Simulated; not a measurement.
# Sb4Cl19Bi, r2SCAN: a self-consistent calculation at fixed positions

Program: an electronic-structure code (development build), plane waves with its own PAW datasets. The cell is a crystal's, with a point defect. It was generated, and needn't be a real material. It carries a charge of -1 e.

## Input

Lengths are in Å, energies in eV and positions fractional. Keys for the starting density, mixing and convergence are left out.

```yaml
crystal:
  lattice:
    - [7.532065, 0.074834, -8.046057]
    - [-3.659097, 6.48825, 0.039339]
    - [7.485319, 0.145136, 8.002406]
  atoms:
    - { symbol: Sb, position: [0.434333, 0.323581, 0.193591] }
    - { symbol: Sb, position: [0.978493, 0.322638, 0.703078] }
    - { symbol: Sb, position: [0.045316, 0.659006, 0.30338] }
    - { symbol: Sb, position: [0.530711, 0.636698, 0.782117] }
    - { symbol: Cl, position: [0.048748, 0.663404, 0.811207] }
    - { symbol: Bi, position: [0.551928, 0.691167, 0.298674] }
    - { symbol: Cl, position: [0.442783, 0.820171, 0.698242] }
    - { symbol: Cl, position: [0.966591, 0.888896, 0.228336] }
    - { symbol: Cl, position: [0.266595, 0.150643, 0.002105] }
    - { symbol: Cl, position: [0.764391, 0.144739, 0.543772] }
    - { symbol: Cl, position: [0.462432, 0.319951, 0.706154] }
    - { symbol: Cl, position: [0.952842, 0.344705, 0.210632] }
    - { symbol: Cl, position: [0.047309, 0.12758, 0.805034] }
    - { symbol: Cl, position: [0.544102, 0.139845, 0.293164] }
    - { symbol: Cl, position: [0.220001, 0.834915, 0.451146] }
    - { symbol: Cl, position: [0.709306, 0.842266, 0.974045] }
    - { symbol: Cl, position: [0.086088, 0.302744, 0.562782] }
    - { symbol: Cl, position: [0.625334, 0.335662, 0.056585] }
    - { symbol: Cl, position: [0.199602, 0.683272, 0.149937] }
    - { symbol: Cl, position: [0.697777, 0.673672, 0.636458] }
    - { symbol: Cl, position: [0.308207, 0.331085, 0.355058] }
    - { symbol: Cl, position: [0.820975, 0.338134, 0.859931] }
    - { symbol: Cl, position: [0.390703, 0.653095, 0.90938] }
    - { symbol: Cl, position: [0.884551, 0.648811, 0.412274] }
kpoints:
  mp_grid: { grid: [2, 3, 2], shift: [0.0, 0.0, 0.0] }
magnetization:
  spin_polarized: false
scf:
  occupations: { method: fermi_dirac }
  lower_state_search: "off"
hamiltonian:
  pseudopotentials: { kind: paw }
  xc: r2scan
total_charge: -1
basis:
  ecutwfc: 500
```

## Result

- Free energy: -59002.8874 eV per cell, -2458.4536 eV per atom (its zero depends on the PAW datasets)
- Energy extrapolated to zero smearing: -59002.7442 eV per cell
- Valence electrons: 209
- k-points at the start of the run: 8
- Spin: not polarised

Electrons near each atom are the smooth valence density's integral over a sphere (radii in Å: Sb 1.40, Cl 1.28, Bi 1.40). The spheres may overlap, only waves up to 11 Å⁻¹ are summed, and the values aren't ionic charges.

| Atom | Electrons |
|---|---|
| Sb 1 | 13.26 |
| Sb 2 | 13.54 |
| Sb 3 | 13.68 |
| Sb 4 | 13.58 |
| Cl 5 | 6.27 |
| Bi 6 | 12.88 |
| Cl 7 | 6.27 |
| Cl 8 | 6.17 |
| Cl 9 | 6.19 |
| Cl 10 | 6.17 |
| Cl 11 | 6.41 |
| Cl 12 | 6.41 |
| Cl 13 | 6.21 |
| Cl 14 | 6.16 |
| Cl 15 | 6.35 |
| Cl 16 | 6.16 |
| Cl 17 | 6.52 |
| Cl 18 | 6.14 |
| Cl 19 | 6.20 |
| Cl 20 | 6.17 |
| Cl 21 | 6.27 |
| Cl 22 | 6.18 |
| Cl 23 | 6.39 |
| Cl 24 | 6.34 |

Long-wave Fourier components of the smooth valence density, as the integral over the cell of the density times exp(-iG·r), in electrons:

| h k l | d, Å | Re | Im |
|---|---|---|---|
| 1 0 0 | 10.193 | -5.47 | -1.70 |
| 0 0 1 | 10.185 | -3.15 | -6.34 |
| 1 0 -1 | 8.024 | -1.83 | -6.34 |
| 1 -1 0 | 6.782 | 6.53 | 8.12 |
| 0 1 -1 | 6.728 | -8.58 | -4.67 |
| 1 0 1 | 6.594 | -27.1 | 1.37 |
| 0 1 0 | 6.541 | -35.1 | 4.30 |
| 1 -1 1 | 6.430 | -28.6 | -3.49 |
| 2 0 0 | 5.097 | 48.9 | -4.52 |
| 0 0 2 | 5.093 | -52.7 | 8.64 |
| 1 -1 -1 | 5.092 | 41.5 | -4.39 |
| 1 1 -1 | 5.048 | -38.1 | -3.28 |
| 2 -1 0 | 5.041 | -49.8 | -4.11 |
| 0 1 -2 | 4.995 | 55.7 | -4.03 |

This state isn't known to be the ground state.
